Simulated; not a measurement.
# Cl2Hf2F6, revPBE with spin-orbit coupling: a self-consistent calculation at fixed positions

Program: an electronic-structure code (development build), plane waves with its own PAW datasets. The cell is a known structure type with other elements put in, then strained and with its atoms displaced. It was generated, and needn't be a real material.

## Input

Lengths are in Å, energies in eV and positions fractional. Keys for the starting density, mixing and convergence are left out.

```yaml
crystal:
  lattice:
    - [3.408226, 0.041074, -0.008772]
    - [1.637296, -5.50229, -0.019702]
    - [0.020852, -0.022381, -8.034662]
  atoms:
    - { symbol: Cl, position: [0.74674, 0.463826, 0.731632] }
    - { symbol: Cl, position: [0.218325, 0.487114, 0.274243] }
    - { symbol: Hf, position: [0.039471, 0.013509, 0.021078] }
    - { symbol: Hf, position: [0.047545, 0.985176, 0.490323] }
    - { symbol: F, position: [0.149775, 0.813869, 0.733892] }
    - { symbol: F, position: [0.926152, 0.154471, 0.250847] }
    - { symbol: F, position: [0.604898, 0.770877, 0.065013] }
    - { symbol: F, position: [0.326435, 0.276948, 0.541375] }
    - { symbol: F, position: [0.411225, 0.250009, 0.942947] }
    - { symbol: F, position: [0.534966, 0.768037, 0.454505] }
kpoints:
  mp_grid: { grid: [6, 3, 3], shift: [0.5, 0.0, 0.0] }
magnetization:
  noncollinear: true
  spin_orbit: true
scf:
  occupations: { method: fermi_dirac }
hamiltonian:
  pseudopotentials: { kind: paw_fr }
  xc: revpbe
basis:
  ecutwfc: 420
```

## Result

- Free energy: -38525.9019 eV per cell, -3852.5902 eV per atom (its zero depends on the PAW datasets)
- Energy extrapolated to zero smearing: -38525.8603 eV per cell
- Valence electrons: 108
- k-points at the start of the run: 27
- Spin: spinor wavefunctions, with every site's spin moment under 0.01 μB

Electrons near each atom are the smooth valence density's integral over a sphere (radii in Å: Cl 1.28, Hf 1.40, F 0.96). The spheres may overlap, only waves up to 11 Å⁻¹ are summed, and the values aren't ionic charges.

| Atom | Electrons |
|---|---|
| Cl 1 | 6.18 |
| Cl 2 | 6.25 |
| Hf 3 | 23.73 |
| Hf 4 | 24.12 |
| F 5 | 6.67 |
| F 6 | 6.76 |
| F 7 | 6.69 |
| F 8 | 6.65 |
| F 9 | 6.67 |
| F 10 | 6.81 |

Long-wave Fourier components of the smooth valence density, as its integral over the cell times exp(-iG·r), in electrons:

| h k l | d, Å | Re | Im |
|---|---|---|---|
| 0 0 1 | 8.034 | -3.10 | -5.03 |
| 0 1 0 | 5.522 | 39.2 | -1.02 |
| 0 1 1 | 4.563 | -0.10 | -9.94 |
| 0 1 -1 | 4.539 | 4.21 | 1.55 |
| 0 0 2 | 4.017 | 36.7 | -3.86 |
| 1 0 0 | 3.278 | 26.6 | -15.2 |
| 0 1 2 | 3.257 | 40.2 | -2.78 |
| 0 1 -2 | 3.240 | 35.2 | 3.30 |
| 1 1 0 | 3.234 | 31.6 | -12.2 |
| 1 0 1 | 3.039 | 1.57 | 0.69 |
| 1 0 -1 | 3.032 | -3.93 | 10.1 |
| 1 1 1 | 3.007 | -5.01 | -0.62 |
| 1 1 -1 | 2.993 | 1.74 | 1.25 |
| 0 2 0 | 2.761 | 12.6 | 5.24 |

This state isn't known to be the ground state.
